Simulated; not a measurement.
# O6Sr6Si2Te2, PBE: a self-consistent calculation at fixed positions

Program: an electronic-structure code (development build), plane waves with its own PAW datasets. The cell is a known structure type with other elements put in, then strained and with its atoms displaced. It was generated, and needn't be a real material.

## Input

Lengths are in Å, energies in eV and positions fractional. Keys for the starting density, mixing and convergence are left out.

```yaml
crystal:
  lattice:
    - [5.710548, -0.005822, -0.026132]
    - [-2.860316, 4.907444, 0.018309]
    - [-0.063136, 0.014626, 13.747387]
  atoms:
    - { symbol: O, position: [0.510114, 0.027691, 0.249386] }
    - { symbol: O, position: [0.485651, 0.516895, 0.75088] }
    - { symbol: O, position: [0.976835, 0.498169, 0.250084] }
    - { symbol: O, position: [0.49537, 0.976, 0.752284] }
    - { symbol: O, position: [0.516125, 0.488258, 0.250039] }
    - { symbol: O, position: [0.029098, 0.511729, 0.750635] }
    - { symbol: Sr, position: [0.005874, 0.003368, 0.244735] }
    - { symbol: Sr, position: [0.995606, 0.990146, 0.747621] }
    - { symbol: Sr, position: [0.331411, 0.673092, 0.102382] }
    - { symbol: Sr, position: [0.664863, 0.323764, 0.597802] }
    - { symbol: Sr, position: [0.333709, 0.665384, 0.400538] }
    - { symbol: Sr, position: [0.666097, 0.33823, 0.898186] }
    - { symbol: Si, position: [0.329109, 0.656985, 0.751146] }
    - { symbol: Si, position: [0.668522, 0.325077, 0.246194] }
    - { symbol: Te, position: [0.006187, 0.003945, 0.998296] }
    - { symbol: Te, position: [0.000593, 0.988103, 0.502782] }
kpoints:
  mp_grid: { grid: [4, 4, 2], shift: [0.5, 0.5, 0.0] }
magnetization:
  spin_polarized: false
scf:
  occupations: { method: fermi_dirac }
  lower_state_search: "off"
hamiltonian:
  pseudopotentials: { kind: paw }
  xc: pbe
basis:
  ecutwfc: 420
```

## Result

- Free energy: -39918.3133 eV per cell, -2494.8946 eV per atom (its zero depends on the PAW datasets)
- Energy extrapolated to zero smearing: -39918.2162 eV per cell
- Valence electrons: 136
- k-points at the start of the run: 16
- Spin: not polarised

Electrons near each atom are the smooth valence density's integral over a sphere (radii in Å: O 0.95, Sr 1.40, Si 1.40, Te 1.40). The spheres may overlap, only waves up to 11 Å⁻¹ are summed, and the values aren't ionic charges.

| Atom | Electrons |
|---|---|
| O 1 | 5.91 |
| O 2 | 5.91 |
| O 3 | 5.86 |
| O 4 | 5.82 |
| O 5 | 5.82 |
| O 6 | 5.89 |
| Sr 7 | 7.99 |
| Sr 8 | 7.99 |
| Sr 9 | 7.98 |
| Sr 10 | 7.98 |
| Sr 11 | 7.98 |
| Sr 12 | 7.98 |
| Si 13 | 8.07 |
| Si 14 | 7.88 |
| Te 15 | 14.14 |
| Te 16 | 14.14 |

Long-wave Fourier components of the smooth valence density, as its integral over the cell times exp(-iG·r), in electrons:

| h k l | d, Å | Re | Im |
|---|---|---|---|
| 0 0 1 | 13.747 | 0.21 | 0.33 |
| 0 0 2 | 6.873 | -18.1 | -0.85 |
| 1 -1 0 | 4.939 | 11.9 | -1.50 |
| 1 0 0 | 4.931 | 12.3 | -0.66 |
| 0 1 0 | 4.904 | 12.6 | 1.20 |
| 1 -1 -1 | 4.662 | -5.20 | -0.27 |
| 1 0 -1 | 4.651 | 7.17 | -0.73 |
| 1 -1 1 | 4.635 | 5.62 | 1.02 |
| 1 0 1 | 4.631 | -6.82 | -0.14 |
| 0 1 1 | 4.622 | 6.32 | -0.67 |
| 0 1 -1 | 4.616 | -6.22 | -1.17 |
| 0 0 3 | 4.582 | -1.85 | 1.11 |
| 1 -1 -2 | 4.028 | 19.6 | -1.00 |
| 1 0 -2 | 4.019 | 19.8 | 0.53 |

This state isn't known to be the ground state.
